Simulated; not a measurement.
# KCrF6Cs2, PBE: a self-consistent calculation at fixed positions

Program: an electronic-structure code (development build), plane waves with its own PAW datasets. The cell is strained, with displaced atoms. It was generated, and needn't be a real material.

## Input

Lengths are in Å, energies in eV and positions fractional. Keys for the starting density, mixing and convergence are left out.

```yaml
crystal:
  lattice:
    - [0.097588, 4.580051, 4.469539]
    - [4.586014, 0.052649, 4.514478]
    - [4.507446, 4.546422, 0.131216]
  atoms:
    - { symbol: K, position: [0.47056, 0.466045, 0.560609] }
    - { symbol: Cr, position: [0.95922, 0.999152, 0.023787] }
    - { symbol: F, position: [0.810371, 0.200939, 0.212809] }
    - { symbol: F, position: [0.229576, 0.766929, 0.209239] }
    - { symbol: F, position: [0.233478, 0.764034, 0.796867] }
    - { symbol: F, position: [0.781045, 0.222087, 0.801217] }
    - { symbol: F, position: [0.224783, 0.214081, 0.790764] }
    - { symbol: F, position: [0.810013, 0.815695, 0.216037] }
    - { symbol: Cs, position: [0.249453, 0.255574, 0.257867] }
    - { symbol: Cs, position: [0.755841, 0.714724, 0.750794] }
kpoints:
  mp_grid: { grid: [4, 4, 4], shift: [0.0, 0.5, 0.5] }
magnetization:
  spin_polarized: false
scf:
  occupations: { method: fermi_dirac }
  lower_state_search: "off"
hamiltonian:
  pseudopotentials: { kind: paw }
  xc: pbe
basis:
  ecutwfc: 420
```

## Result

- Free energy: -21113.5164 eV per cell, -2111.3516 eV per atom (its zero depends on the PAW datasets)
- Energy extrapolated to zero smearing: -21113.3282 eV per cell
- Valence electrons: 83
- k-points at the start of the run: 32
- Spin: not polarised

Electrons near each atom are the smooth valence density's integral over a sphere (radii in Å: K 1.40, Cr 1.40, F 0.96, Cs 1.40). The spheres may overlap, only waves up to 11 Å⁻¹ are summed, and the values aren't ionic charges.

| Atom | Electrons |
|---|---|
| K 1 | 7.97 |
| Cr 2 | 16.13 |
| F 3 | 6.75 |
| F 4 | 6.69 |
| F 5 | 6.70 |
| F 6 | 6.75 |
| F 7 | 6.72 |
| F 8 | 7.05 |
| Cs 9 | 6.70 |
| Cs 10 | 6.71 |

Long-wave Fourier components of the smooth valence density, as its integral over the cell times exp(-iG·r), in electrons:

| h k l | d, Å | Re | Im |
|---|---|---|---|
| 1 1 1 | 5.290 | 17.5 | -0.23 |
| 0 1 0 | 5.208 | 11.8 | -1.67 |
| 1 0 0 | 5.136 | 13.3 | 0.48 |
| 0 0 1 | 5.085 | 15.0 | 0.76 |
| 1 0 1 | 4.536 | 20.8 | -2.69 |
| 0 1 1 | 4.495 | 21.0 | -5.75 |
| 1 1 0 | 4.423 | 21.8 | 6.40 |
| 1 2 1 | 3.217 | 13.8 | 5.55 |
| 1 1 2 | 3.199 | 12.8 | -3.35 |
| 2 1 1 | 3.198 | 13.2 | 6.20 |
| 1 -1 0 | 3.187 | 11.7 | 4.58 |
| 0 1 -1 | 3.137 | 11.6 | 6.75 |
| 1 0 -1 | 3.092 | 11.1 | 8.47 |
| 2 1 2 | 2.755 | 2.22 | 1.52 |

This state isn't known to be the ground state.
